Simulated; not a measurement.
# La4Ni2O8, PBE +U: a self-consistent calculation at fixed positions

Program: an electronic-structure code (development build), plane waves with its own PAW datasets. The cell matches entry 2002186 of the Crystallography Open Database, at 0.998 times its volume per atom.

## Input

Lengths are in Å, energies in eV and positions fractional. Keys for the starting density, mixing and convergence are left out.

```yaml
crystal:
  lattice:
    - [0.0, 0.0, 12.67518078]
    - [-3.8736104, 3.8736104, 0.0]
    - [1.9368052, 1.9368052, -6.33759039]
  atoms:
    - { symbol: La, position: [0.3625, 0.0, 0.0] }
    - { symbol: La, position: [0.8625, 0.5, 0.0] }
    - { symbol: La, position: [0.1375, 0.5, 0.0] }
    - { symbol: La, position: [0.6375, 0.0, 0.0] }
    - { symbol: Ni, position: [0.0, 0.0, 0.0], spin: 2.0 }
    - { symbol: Ni, position: [0.5, 0.5, 0.0], spin: -2.0 }
    - { symbol: O, position: [0.25, 0.25, 0.5] }
    - { symbol: O, position: [0.75, 0.75, 0.5] }
    - { symbol: O, position: [0.25, 0.75, 0.5] }
    - { symbol: O, position: [0.75, 0.25, 0.5] }
    - { symbol: O, position: [0.1797, 0.0, 0.0] }
    - { symbol: O, position: [0.6797, 0.5, 0.0] }
    - { symbol: O, position: [0.3203, 0.5, 0.0] }
    - { symbol: O, position: [0.8203, 0.0, 0.0] }
kpoints:
  mp_grid: { grid: [4, 4, 7], shift: [0.0, 0.0, 0.0] }
magnetization:
  spin_polarized: true
scf:
  occupations: { method: fermi_dirac, width: 0.0767 }
hamiltonian:
  pseudopotentials: { kind: paw }
  xc: pbe
  hubbard:
    projectors: all-electron-ortho-atomic
    sites: [{ species: Ni, l: d, u_eff: 5.67 }]
basis:
  ecutwfc: 420
```

## Result

- Free energy: -41233.1033 eV per cell, -2945.2217 eV per atom (its zero depends on the PAW datasets)
- Energy extrapolated to zero smearing: -41233.1033 eV per cell
- Valence electrons: 128
- k-points at the start of the run: 45
- Spin: collinear
- Total spin moment of the cell: about 0.0 μB

Electrons near each atom are the smooth valence density's integral over a sphere (radii in Å: La 1.40, Ni 1.38, O 0.95). The spheres may overlap, only waves up to 11 Å⁻¹ are summed, and the values aren't ionic charges. The spin moments are the program's own, from other spheres that don't overlap.

| Atom | Electrons | Spin moment, μB |
|---|---|---|
| La 1 | 8.23 | 0.00 |
| La 2 | 8.23 | 0.00 |
| La 3 | 8.23 | 0.00 |
| La 4 | 8.23 | 0.00 |
| Ni 5 | 18.17 | 1.58 |
| Ni 6 | 18.17 | -1.58 |
| O 7 | 5.76 | 0.00 |
| O 8 | 5.76 | 0.00 |
| O 9 | 5.76 | 0.00 |
| O 10 | 5.76 | 0.00 |
| O 11 | 5.62 | 0.04 |
| O 12 | 5.62 | -0.04 |
| O 13 | 5.62 | -0.04 |
| O 14 | 5.62 | 0.04 |

Long-wave Fourier components of the smooth valence density, as its integral over the cell times exp(-iG·r), in electrons:

| h k l | d, Å | Re | Im |
|---|---|---|---|
| 2 0 -1 | 6.338 | 36.4 | 0.00 |
| 1 1 0 | 3.704 | 23.8 | 0.00 |
| 1 1 -1 | 3.704 | 23.8 | 0.00 |
| 1 -1 0 | 3.704 | 23.8 | 0.00 |
| 1 -1 -1 | 3.704 | 23.8 | 0.00 |
| 4 0 -2 | 3.169 | 26.1 | 0.00 |
| 3 -1 -1 | 2.855 | 21.9 | 0.00 |
| 3 1 -2 | 2.855 | 21.9 | 0.00 |
| 3 1 -1 | 2.855 | 21.9 | 0.00 |
| 3 -1 -2 | 2.855 | 21.9 | 0.00 |
| 0 2 0 | 2.739 | 39.6 | 0.00 |
| 0 0 1 | 2.739 | 39.6 | 0.00 |
| 2 0 0 | 2.514 | -3.26 | 0.00 |
| 2 0 -2 | 2.514 | -3.26 | 0.00 |

This state isn't known to be the ground state.
